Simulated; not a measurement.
# Lu6Sb2Fe, PBE: a self-consistent calculation at fixed positions

Program: an electronic-structure code (development build), plane waves with its own PAW datasets. The cell is strained, with displaced atoms. It was generated, and needn't be a real material.

## Input

Lengths are in Å, energies in eV and positions fractional. Keys for the starting density, mixing and convergence are left out.

```yaml
crystal:
  lattice:
    - [7.861127, -0.000419, 0.018035]
    - [-3.930926, 6.789615, -0.000353]
    - [0.00929, 0.005153, 4.069935]
  atoms:
    - { symbol: Lu, position: [0.61314, 0.001341, 0.50508] }
    - { symbol: Lu, position: [0.391314, 0.388017, 0.495842] }
    - { symbol: Lu, position: [0.983218, 0.603141, 0.50792] }
    - { symbol: Sb, position: [0.335597, 0.668156, 0.993788] }
    - { symbol: Sb, position: [0.677228, 0.333595, 0.017232] }
    - { symbol: Lu, position: [0.221476, 0.98848, 0.012157] }
    - { symbol: Lu, position: [0.764834, 0.745584, 0.996521] }
    - { symbol: Lu, position: [0.011116, 0.243874, 0.012737] }
    - { symbol: Fe, position: [0.987552, 0.993354, 0.50434] }
kpoints:
  mp_grid: { grid: [3, 3, 5], shift: [0.0, 0.0, 0.0] }
magnetization:
  spin_polarized: false
scf:
  occupations: { method: fermi_dirac }
  lower_state_search: "off"
hamiltonian:
  pseudopotentials: { kind: paw }
  xc: pbe
basis:
  ecutwfc: 420
```

## Result

- Free energy: -105848.5864 eV per cell, -11760.9540 eV per atom (its zero depends on the PAW datasets)
- Energy extrapolated to zero smearing: -105848.4743 eV per cell
- Valence electrons: 196
- k-points at the start of the run: 23
- Spin: not polarised

Electrons near each atom are the smooth valence density's integral over a sphere (radii in Å: Lu 1.40, Sb 1.40, Fe 1.40). The spheres may overlap, only waves up to 11 Å⁻¹ are summed, and the values aren't ionic charges.

| Atom | Electrons |
|---|---|
| Lu 1 | 22.83 |
| Lu 2 | 22.84 |
| Lu 3 | 22.90 |
| Sb 4 | 13.32 |
| Sb 5 | 13.36 |
| Lu 6 | 23.00 |
| Lu 7 | 23.04 |
| Lu 8 | 23.00 |
| Fe 9 | 15.77 |

Long-wave Fourier components of the smooth valence density, as its integral over the cell times exp(-iG·r), in electrons:

| h k l | d, Å | Re | Im |
|---|---|---|---|
| 1 -1 0 | 6.804 | 17.4 | -3.09 |
| 1 0 0 | 6.803 | 19.0 | 3.25 |
| 0 1 0 | 6.789 | 12.0 | 1.20 |
| 0 0 1 | 4.070 | 8.63 | -1.98 |
| 2 -1 0 | 3.930 | -1.82 | -13.4 |
| 1 -2 0 | 3.923 | -13.4 | 7.97 |
| 1 1 0 | 3.922 | -8.70 | 5.51 |
| 1 0 1 | 3.501 | 10.3 | -4.28 |
| 1 -1 1 | 3.497 | 7.79 | -2.02 |
| 0 1 1 | 3.495 | 2.78 | 1.39 |
| 1 -1 -1 | 3.489 | 9.60 | -0.45 |
| 0 1 -1 | 3.487 | 10.7 | 2.53 |
| 1 0 -1 | 3.485 | 13.1 | -3.80 |
| 2 -2 0 | 3.402 | 7.87 | -3.39 |

This state isn't known to be the ground state.
